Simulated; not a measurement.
# Ga2Tb, PBEsol +U with spin-orbit coupling: a self-consistent calculation at fixed positions

Program: an electronic-structure code (development build), plane waves with its own PAW datasets. The cell is a known structure type with other elements put in, at an estimated volume. It was generated, and needn't be a real material.

## Input

Lengths are in Å, energies in eV and positions fractional. Keys for the starting density, mixing and convergence are left out.

```yaml
crystal:
  lattice:
    - [3.866595, 0.0, 0.0]
    - [-1.933297, 3.34857, 0.0]
    - [0.0, 0.0, 4.561604]
  atoms:
    - { symbol: Ga, position: [0.3333, 0.6667, 0.5] }
    - { symbol: Ga, position: [0.6666, 0.3333, 0.5] }
    - { symbol: Tb, position: [0.0, 0.0, 0.0] }
kpoints:
  mp_grid: { grid: [5, 5, 4], shift: [0.0, 0.0, 0.5] }
magnetization:
  noncollinear: true
  spin_orbit: true
scf:
  occupations: { method: fermi_dirac }
hamiltonian:
  pseudopotentials: { kind: paw_fr }
  xc: pbesol
  hubbard:
    projectors: all-electron-ortho-atomic
    sites: [{ species: Tb, l: f, u_eff: 5.96 }]
basis:
  ecutwfc: 420
```

## Result

- Free energy: -17330.4336 eV per cell, -5776.8112 eV per atom (its zero depends on the PAW datasets)
- Energy extrapolated to zero smearing: -17330.3883 eV per cell
- Valence electrons: 45
- k-points at the start of the run: 50 (the crystal's symmetry wasn't imposed)
- Spin: spinor wavefunctions, with every site's spin moment under 0.01 μB

Electrons near each atom are the smooth valence density's integral over a sphere (radii in Å: Ga 1.40, Tb 1.40). The spheres may overlap, only waves up to 11 Å⁻¹ are summed, and the values aren't ionic charges.

| Atom | Electrons |
|---|---|
| Ga 1 | 12.61 |
| Ga 2 | 12.61 |
| Tb 3 | 16.76 |

Eigenvalues of the Hubbard occupation matrices (spin and orbital together):

- Tb 3 4f: 0.02 0.02 0.02 0.02 0.03 0.03 1.00 1.00 1.00 1.00 1.00 1.00 1.00 1.00

Long-wave Fourier components of the smooth valence density, as its integral over the cell times exp(-iG·r), in electrons:

| h k l | d, Å | Re | Im |
|---|---|---|---|
| 0 0 1 | 4.562 | -7.07 | 0.00 |
| 0 1 0 | 3.349 | 2.75 | 0.00 |
| 1 0 0 | 3.349 | 2.74 | 0.00 |
| 1 -1 0 | 3.349 | 2.74 | 0.00 |
| 0 1 1 | 2.699 | 19.0 | 0.00 |
| 0 1 -1 | 2.699 | 19.0 | 0.00 |
| 1 0 1 | 2.699 | 19.0 | 0.00 |
| 1 0 -1 | 2.699 | 19.0 | 0.00 |
| 1 -1 1 | 2.699 | 19.0 | 0.00 |
| 1 -1 -1 | 2.699 | 19.0 | 0.00 |
| 0 0 2 | 2.281 | 24.1 | 0.00 |
| 1 1 0 | 1.933 | 20.6 | 0.00 |
| 1 -2 0 | 1.933 | 20.6 | 0.00 |
| 2 -1 0 | 1.933 | 20.6 | 0.01 |

A later search on this cell and these settings reached a state 1678 meV per atom lower, so the state above isn't the ground state. An open f shell has many self-consistent states, and a run often ends in a higher one.
